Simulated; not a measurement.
# Cm2O4, PBE +U: a self-consistent calculation at fixed positions

Program: an electronic-structure code (development build), plane waves with its own PAW datasets. The cell is a known structure type with other elements put in, at an estimated volume. It was generated, and needn't be a real material.

## Input

Lengths are in Å, energies in eV and positions fractional. Keys for the starting density, mixing and convergence are left out.

```yaml
crystal:
  lattice:
    - [2.7397973, 2.7397973, 0.0]
    - [-2.7397973, 2.7397973, 0.0]
    - [0.0, 0.0, 5.4795946]
  atoms:
    - { symbol: Cm, position: [0.0, 0.0, 0.0], spin: 6.0 }
    - { symbol: Cm, position: [0.5, 0.5, 0.5], spin: 6.0 }
    - { symbol: O, position: [0.5, 0.0, 0.25] }
    - { symbol: O, position: [0.0, 0.5, 0.75] }
    - { symbol: O, position: [0.5, 0.0, 0.75] }
    - { symbol: O, position: [0.0, 0.5, 0.25] }
kpoints:
  mp_grid: { grid: [5, 5, 4], shift: [0.0, 0.0, 0.5] }
magnetization:
  spin_polarized: true
scf:
  occupations: { method: fermi_dirac }
hamiltonian:
  pseudopotentials: { kind: paw }
  xc: pbe
  hubbard:
    projectors: all-electron-ortho-atomic
    sites: [{ species: Cm, l: f, u_eff: 5.4 }]
basis:
  ecutwfc: 420
```

## Result

- Free energy: -34662.7749 eV per cell, -5777.1291 eV per atom (its zero depends on the PAW datasets)
- Energy extrapolated to zero smearing: -34662.7117 eV per cell
- Valence electrons: 60
- k-points at the start of the run: 12
- Spin: collinear
- Total spin moment of the cell: about 12.0 μB

Electrons near each atom are the smooth valence density's integral over a sphere (radii in Å: Cm 1.40, O 0.95). The spheres may overlap, only waves up to 11 Å⁻¹ are summed, and the values aren't ionic charges. The spin moments are the program's own, from other spheres that don't overlap.

| Atom | Electrons | Spin moment, μB |
|---|---|---|
| Cm 1 | 15.43 | 6.28 |
| Cm 2 | 15.43 | 6.28 |
| O 3 | 5.64 | -0.39 |
| O 4 | 5.64 | -0.39 |
| O 5 | 5.64 | -0.39 |
| O 6 | 5.64 | -0.39 |

Long-wave Fourier components of the smooth valence density, as its integral over the cell times exp(-iG·r), in electrons:

| h k l | d, Å | Re | Im |
|---|---|---|---|
| 0 1 1 | 3.164 | 20.2 | 0.00 |
| 0 1 -1 | 3.164 | 20.2 | 0.00 |
| 1 0 1 | 3.164 | 20.2 | 0.00 |
| 1 0 -1 | 3.164 | 20.2 | 0.00 |
| 0 0 2 | 2.740 | 0.39 | 0.00 |
| 1 1 0 | 2.740 | 0.40 | 0.00 |
| 1 -1 0 | 2.740 | 0.40 | 0.00 |
| 2 0 0 | 1.937 | 21.8 | 0.00 |
| 0 2 0 | 1.937 | 21.8 | 0.00 |
| 1 1 2 | 1.937 | 21.8 | 0.00 |
| 1 1 -2 | 1.937 | 21.8 | 0.00 |
| 1 -1 2 | 1.937 | 21.8 | 0.00 |
| 1 -1 -2 | 1.937 | 21.8 | 0.00 |
| 2 -1 1 | 1.652 | 7.13 | 0.00 |

This state isn't known to be the ground state. An open f shell has many self-consistent states, and a run often ends in a higher one.
